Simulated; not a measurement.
# SeK2, r2SCAN: a self-consistent calculation at fixed positions

Program: an electronic-structure code (development build), plane waves with its own PAW datasets. The cell is a known structure type with other elements put in, at an estimated volume. It was generated, and needn't be a real material.

## Input

Lengths are in Å, energies in eV and positions fractional. Keys for the starting density, mixing and convergence are left out.

```yaml
crystal:
  lattice:
    - [0.0, 4.084502, 4.084502]
    - [4.084502, 0.0, 4.084502]
    - [4.084502, 4.084502, 0.0]
  atoms:
    - { symbol: Se, position: [0.0, 0.0, 0.0] }
    - { symbol: K, position: [0.25, 0.25, 0.25] }
    - { symbol: K, position: [0.75, 0.75, 0.75] }
kpoints:
  mp_grid: { grid: [4, 4, 4], shift: [0.0, 0.0, 0.0] }
magnetization:
  spin_polarized: false
scf:
  occupations: { method: fermi_dirac }
  lower_state_search: "off"
hamiltonian:
  pseudopotentials: { kind: paw }
  xc: r2scan
basis:
  ecutwfc: 500
```

## Result

- Free energy: -8566.7999 eV per cell, -2855.6000 eV per atom (its zero depends on the PAW datasets)
- Energy extrapolated to zero smearing: -8566.7999 eV per cell
- Valence electrons: 34
- k-points at the start of the run: 8
- Spin: not polarised

Electrons near each atom are the smooth valence density's integral over a sphere (radii in Å: Se 1.40, K 1.40). The spheres may overlap, only waves up to 11 Å⁻¹ are summed, and the values aren't ionic charges.

| Atom | Electrons |
|---|---|
| Se 1 | 14.96 |
| K 2 | 7.80 |
| K 3 | 7.80 |

Long-wave Fourier components of the smooth valence density, as its integral over the cell times exp(-iG·r), in electrons:

| h k l | d, Å | Re | Im |
|---|---|---|---|
| 0 0 1 | 4.716 | 13.9 | 0.00 |
| 0 1 0 | 4.716 | 13.9 | 0.00 |
| 1 0 0 | 4.716 | 13.9 | 0.00 |
| 1 1 1 | 4.716 | 13.9 | 0.00 |
| 0 1 1 | 4.085 | 0.45 | 0.00 |
| 1 0 1 | 4.085 | 0.45 | 0.00 |
| 1 1 0 | 4.085 | 0.45 | 0.00 |
| 1 2 1 | 2.888 | 20.3 | 0.00 |
| 2 1 1 | 2.888 | 20.3 | 0.00 |
| 0 1 -1 | 2.888 | 20.3 | 0.00 |
| 1 0 -1 | 2.888 | 20.3 | 0.00 |
| 1 1 2 | 2.888 | 20.3 | 0.00 |
| 1 -1 0 | 2.888 | 20.3 | 0.00 |
| 0 1 2 | 2.463 | 9.26 | 0.00 |

This state isn't known to be the ground state.
